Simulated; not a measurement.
# CuCd2AsPO8, r2SCAN: a self-consistent calculation at fixed positions

Program: an electronic-structure code (development build), plane waves with its own PAW datasets. The cell is a crystal's, with a point defect. It was generated, and needn't be a real material.

## Input

Lengths are in Å, energies in eV and positions fractional. Keys for the starting density, mixing and convergence are left out.

```yaml
crystal:
  lattice:
    - [4.776802, 0.031539, 0.000893]
    - [1.941368, 5.387339, -0.008833]
    - [0.441257, 1.820398, 6.767798]
  atoms:
    - { symbol: Cu, position: [0.927715, 0.043982, 0.963263] }
    - { symbol: Cd, position: [0.298207, 0.257291, 0.31937] }
    - { symbol: Cd, position: [0.693999, 0.734247, 0.68636] }
    - { symbol: As, position: [0.332211, 0.306071, 0.775312] }
    - { symbol: P, position: [0.60794, 0.685781, 0.223372] }
    - { symbol: O, position: [0.765714, 0.415906, 0.328231] }
    - { symbol: O, position: [0.182012, 0.592499, 0.703022] }
    - { symbol: O, position: [0.349143, 0.64543, 0.193103] }
    - { symbol: O, position: [0.647022, 0.280823, 0.837543] }
    - { symbol: O, position: [0.227964, 0.188029, 0.994865] }
    - { symbol: O, position: [0.748678, 0.815628, 0.016929] }
    - { symbol: O, position: [0.376432, 0.123364, 0.653466] }
    - { symbol: O, position: [0.616334, 0.874629, 0.357405] }
kpoints:
  mp_grid: { grid: [4, 4, 3], shift: [0.5, 0.0, 0.0] }
magnetization:
  spin_polarized: false
scf:
  occupations: { method: fermi_dirac }
  lower_state_search: "off"
hamiltonian:
  pseudopotentials: { kind: paw }
  xc: r2scan
basis:
  ecutwfc: 500
```

## Result

- Free energy: -33333.0653 eV per cell, -2564.0819 eV per atom (its zero depends on the PAW datasets)
- Energy extrapolated to zero smearing: -33332.9968 eV per cell
- Valence electrons: 127
- k-points at the start of the run: 24
- Spin: not polarised

Electrons near each atom are the smooth valence density's integral over a sphere (radii in Å: Cu 1.40, Cd 1.40, As 1.40, P 1.39, O 0.95). The spheres may overlap, only waves up to 11 Å⁻¹ are summed, and the values aren't ionic charges.

| Atom | Electrons |
|---|---|
| Cu 1 | 19.96 |
| Cd 2 | 18.58 |
| Cd 3 | 18.57 |
| As 4 | 19.67 |
| P 5 | 10.18 |
| O 6 | 5.96 |
| O 7 | 6.06 |
| O 8 | 6.11 |
| O 9 | 6.20 |
| O 10 | 5.91 |
| O 11 | 5.88 |
| O 12 | 6.18 |
| O 13 | 5.85 |

Long-wave Fourier components of the smooth valence density, as its integral over the cell times exp(-iG·r), in electrons:

| h k l | d, Å | Re | Im |
|---|---|---|---|
| 0 0 1 | 6.771 | 10.6 | 13.4 |
| 0 1 0 | 5.193 | 6.58 | -14.3 |
| 0 1 1 | 4.755 | 12.0 | -4.44 |
| 1 0 0 | 4.481 | -14.4 | -1.38 |
| 1 1 0 | 4.167 | -28.2 | 9.70 |
| 1 1 1 | 3.873 | 14.3 | 1.19 |
| 1 0 -1 | 3.788 | 27.3 | 4.94 |
| 1 0 1 | 3.688 | 8.96 | 6.02 |
| 0 1 -1 | 3.687 | 21.0 | -7.76 |
| 0 0 2 | 3.385 | -23.3 | 12.1 |
| 1 1 -1 | 3.295 | 33.8 | 9.59 |
| 0 1 2 | 3.244 | 59.2 | 7.66 |
| 1 -1 0 | 2.934 | 44.3 | 8.92 |
| 1 1 2 | 2.895 | 16.3 | 0.44 |

This state isn't known to be the ground state.
